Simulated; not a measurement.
# Pd2TlAl3, PBE: a self-consistent calculation at fixed positions

Program: an electronic-structure code (development build), plane waves with its own PAW datasets. The cell is a known structure type with other elements put in, then strained and with its atoms displaced. It was generated, and needn't be a real material.

## Input

Lengths are in Å, energies in eV and positions fractional. Keys for the starting density, mixing and convergence are left out.

```yaml
crystal:
  lattice:
    - [5.401137, 0.041738, -0.090788]
    - [-2.664422, 4.583694, 0.119847]
    - [-0.069666, 0.06597, 4.311147]
  atoms:
    - { symbol: Pd, position: [0.341702, 0.67121, 0.018248] }
    - { symbol: Pd, position: [0.64766, 0.328068, 0.998176] }
    - { symbol: Tl, position: [0.003355, 0.02125, 0.992394] }
    - { symbol: Al, position: [0.501013, 0.001986, 0.486042] }
    - { symbol: Al, position: [0.497723, 0.49687, 0.505704] }
    - { symbol: Al, position: [0.002589, 0.492934, 0.498966] }
kpoints:
  mp_grid: { grid: [4, 4, 4], shift: [0.0, 0.0, 0.0] }
magnetization:
  spin_polarized: false
scf:
  occupations: { method: methfessel_paxton, width: 0.0111 }
  lower_state_search: "off"
hamiltonian:
  pseudopotentials: { kind: paw }
  xc: pbe
basis:
  ecutwfc: 420
```

## Result

- Free energy: -27003.9256 eV per cell, -4500.6543 eV per atom (its zero depends on the PAW datasets)
- Energy extrapolated to zero smearing: -27003.9256 eV per cell
- Valence electrons: 58
- k-points at the start of the run: 36
- Spin: not polarised

Electrons near each atom are the smooth valence density's integral over a sphere (radii in Å: Pd 1.40, Tl 1.40, Al 1.40). The spheres may overlap, only waves up to 11 Å⁻¹ are summed, and the values aren't ionic charges.

| Atom | Electrons |
|---|---|
| Pd 1 | 17.40 |
| Pd 2 | 17.40 |
| Tl 3 | 11.29 |
| Al 4 | 2.27 |
| Al 5 | 2.28 |
| Al 6 | 2.16 |

Long-wave Fourier components of the smooth valence density, as its integral over the cell times exp(-iG·r), in electrons:

| h k l | d, Å | Re | Im |
|---|---|---|---|
| 1 0 0 | 4.690 | -8.84 | -0.81 |
| 1 -1 0 | 4.624 | -5.24 | 0.74 |
| 0 1 0 | 4.602 | -5.89 | -1.43 |
| 0 0 1 | 4.308 | 34.1 | -1.14 |
| 1 -1 -1 | 3.224 | -4.35 | -0.70 |
| 0 1 1 | 3.196 | -2.15 | -0.13 |
| 1 0 -1 | 3.193 | -4.61 | -1.61 |
| 1 0 1 | 3.153 | -7.17 | 0.54 |
| 0 1 -1 | 3.096 | -4.97 | -1.85 |
| 1 -1 1 | 3.084 | -1.73 | 1.38 |
| 2 -1 0 | 2.699 | 26.9 | 1.94 |
| 1 1 0 | 2.687 | 26.8 | -0.15 |
| 1 -2 0 | 2.649 | 26.5 | 2.00 |
| 2 0 0 | 2.345 | -1.16 | -0.63 |

This state isn't known to be the ground state.
